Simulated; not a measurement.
# Mn12Th, PBE: a self-consistent calculation at fixed positions

Program: an electronic-structure code (development build), plane waves with its own PAW datasets. The cell is strained, with displaced atoms. It was generated, and needn't be a real material.

## Input

Lengths are in Å, energies in eV and positions fractional. Keys for the starting density, mixing and convergence are left out.

```yaml
crystal:
  lattice:
    - [0.000449, 0.001385, 5.089028]
    - [4.516132, -4.492902, 2.543687]
    - [4.500917, 4.478137, -2.542895]
  atoms:
    - { symbol: Mn, position: [0.529432, 0.796315, 0.78612] }
    - { symbol: Mn, position: [0.240225, 0.216283, 0.752444] }
    - { symbol: Mn, position: [0.515866, 0.201284, 0.210704] }
    - { symbol: Mn, position: [0.691332, 0.769559, 0.216531] }
    - { symbol: Th, position: [0.994274, 0.988248, 0.002464] }
    - { symbol: Mn, position: [0.455019, 0.985613, 0.486862] }
    - { symbol: Mn, position: [0.520682, 0.469761, 0.999364] }
    - { symbol: Mn, position: [0.982911, 0.999647, 0.516779] }
    - { symbol: Mn, position: [0.972744, 0.506812, 0.973909] }
    - { symbol: Mn, position: [0.966142, 0.359019, 0.321842] }
    - { symbol: Mn, position: [0.382371, 0.585741, 0.381994] }
    - { symbol: Mn, position: [0.990652, 0.624741, 0.638696] }
    - { symbol: Mn, position: [0.640227, 0.346042, 0.610264] }
kpoints:
  mp_grid: { grid: [4, 3, 3], shift: [0.0, 0.5, 0.0] }
magnetization:
  spin_polarized: false
scf:
  occupations: { method: fermi_dirac }
  lower_state_search: "off"
hamiltonian:
  pseudopotentials: { kind: paw }
  xc: pbe
basis:
  ecutwfc: 420
```

## Result

- Free energy: -60012.7922 eV per cell, -4616.3686 eV per atom (its zero depends on the PAW datasets)
- Energy extrapolated to zero smearing: -60012.3340 eV per cell
- Valence electrons: 192
- k-points at the start of the run: 19
- Spin: not polarised

Electrons near each atom are the smooth valence density's integral over a sphere (radii in Å: Mn 1.40, Th 1.40). The spheres may overlap, only waves up to 11 Å⁻¹ are summed, and the values aren't ionic charges.

| Atom | Electrons |
|---|---|
| Mn 1 | 14.53 |
| Mn 2 | 14.51 |
| Mn 3 | 14.46 |
| Mn 4 | 14.40 |
| Th 5 | 8.50 |
| Mn 6 | 14.57 |
| Mn 7 | 14.55 |
| Mn 8 | 14.59 |
| Mn 9 | 14.57 |
| Mn 10 | 14.38 |
| Mn 11 | 14.48 |
| Mn 12 | 14.28 |
| Mn 13 | 14.61 |

Long-wave Fourier components of the smooth valence density, as its integral over the cell times exp(-iG·r), in electrons:

| h k l | d, Å | Re | Im |
|---|---|---|---|
| 0 1 0 | 6.371 | -16.0 | -4.99 |
| 0 0 1 | 6.350 | -16.9 | 0.48 |
| 0 1 1 | 4.508 | -21.5 | 3.61 |
| 0 1 -1 | 4.486 | -14.6 | -0.68 |
| 1 1 0 | 4.432 | -15.2 | -7.88 |
| 1 0 -1 | 4.432 | -13.0 | -2.78 |
| 1 0 0 | 4.428 | -13.8 | 9.23 |
| 1 1 -1 | 4.426 | -15.9 | 5.24 |
| 0 2 0 | 3.185 | 7.45 | 4.00 |
| 0 0 2 | 3.175 | 1.04 | -3.56 |
| 1 -1 -1 | 3.161 | 0.62 | -3.98 |
| 1 2 0 | 3.161 | -0.22 | -14.6 |
| 1 1 1 | 3.157 | -2.56 | -5.10 |
| 1 -1 0 | 3.156 | 3.37 | -3.84 |

This state isn't known to be the ground state.
